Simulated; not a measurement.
# Rb3Au3Sb2, a composed functional: a self-consistent calculation at fixed positions

Program: an electronic-structure code (development build), plane waves with its own PAW datasets. The cell is strained, with displaced atoms. It was generated, and needn't be a real material.

## Input

Lengths are in Å, energies in eV and positions fractional. Keys for the starting density, mixing and convergence are left out.

```yaml
crystal:
  lattice:
    - [3.148694, 5.393833, 0.127156]
    - [-3.091006, 5.360527, 0.204655]
    - [-3.197201, 1.990708, 7.008258]
  atoms:
    - { symbol: Rb, position: [0.484915, 0.985634, 0.518076] }
    - { symbol: Rb, position: [0.08813, 0.837946, 0.237122] }
    - { symbol: Rb, position: [0.938544, 0.154764, 0.752133] }
    - { symbol: Au, position: [0.517049, 0.48788, 0.991543] }
    - { symbol: Au, position: [0.005384, 0.501155, 0.995949] }
    - { symbol: Au, position: [0.475752, 0.02711, 0.005316] }
    - { symbol: Sb, position: [0.253066, 0.498779, 0.749801] }
    - { symbol: Sb, position: [0.746596, 0.499327, 0.250385] }
kpoints:
  mp_grid: { grid: [4, 4, 3], shift: [0.5, 0.0, 0.0] }
magnetization:
  spin_polarized: false
scf:
  occupations: { method: fermi_dirac }
  lower_state_search: "off"
hamiltonian:
  pseudopotentials: { kind: paw }
  xc: { exchange: b88, correlation: lda }
basis:
  ecutwfc: 420
```

## Result

- Free energy: -62945.3464 eV per cell, -7868.1683 eV per atom (its zero depends on the PAW datasets)
- Energy extrapolated to zero smearing: -62945.3460 eV per cell
- Valence electrons: 114
- k-points at the start of the run: 24
- Spin: not polarised

Electrons near each atom are the smooth valence density's integral over a sphere (radii in Å: Rb 1.40, Au 1.40, Sb 1.40). The spheres may overlap, only waves up to 11 Å⁻¹ are summed, and the values aren't ionic charges.

| Atom | Electrons |
|---|---|
| Rb 1 | 7.47 |
| Rb 2 | 7.52 |
| Rb 3 | 7.52 |
| Au 4 | 18.03 |
| Au 5 | 18.08 |
| Au 6 | 18.19 |
| Sb 7 | 13.69 |
| Sb 8 | 13.47 |

Long-wave Fourier components of the smooth valence density, as its integral over the cell times exp(-iG·r), in electrons:

| h k l | d, Å | Re | Im |
|---|---|---|---|
| 0 0 1 | 6.903 | 45.0 | 1.63 |
| 0 1 1 | 5.263 | -11.4 | -4.80 |
| 1 0 0 | 5.257 | -11.1 | -2.88 |
| 1 1 0 | 5.121 | -10.5 | -1.46 |
| 1 1 1 | 4.892 | -26.6 | 1.49 |
| 1 0 -1 | 4.785 | -26.8 | -0.77 |
| 0 1 0 | 4.665 | -26.4 | -3.09 |
| 0 1 2 | 3.829 | 7.54 | -7.55 |
| 1 0 1 | 3.762 | 8.29 | -0.89 |
| 1 1 -1 | 3.616 | 7.14 | 1.63 |
| 0 0 2 | 3.451 | 14.2 | -0.53 |
| 1 1 2 | 3.382 | -25.5 | 2.08 |
| 1 0 -2 | 3.277 | -23.5 | -1.41 |
| 0 1 -1 | 3.198 | -24.0 | -2.38 |

This state isn't known to be the ground state.
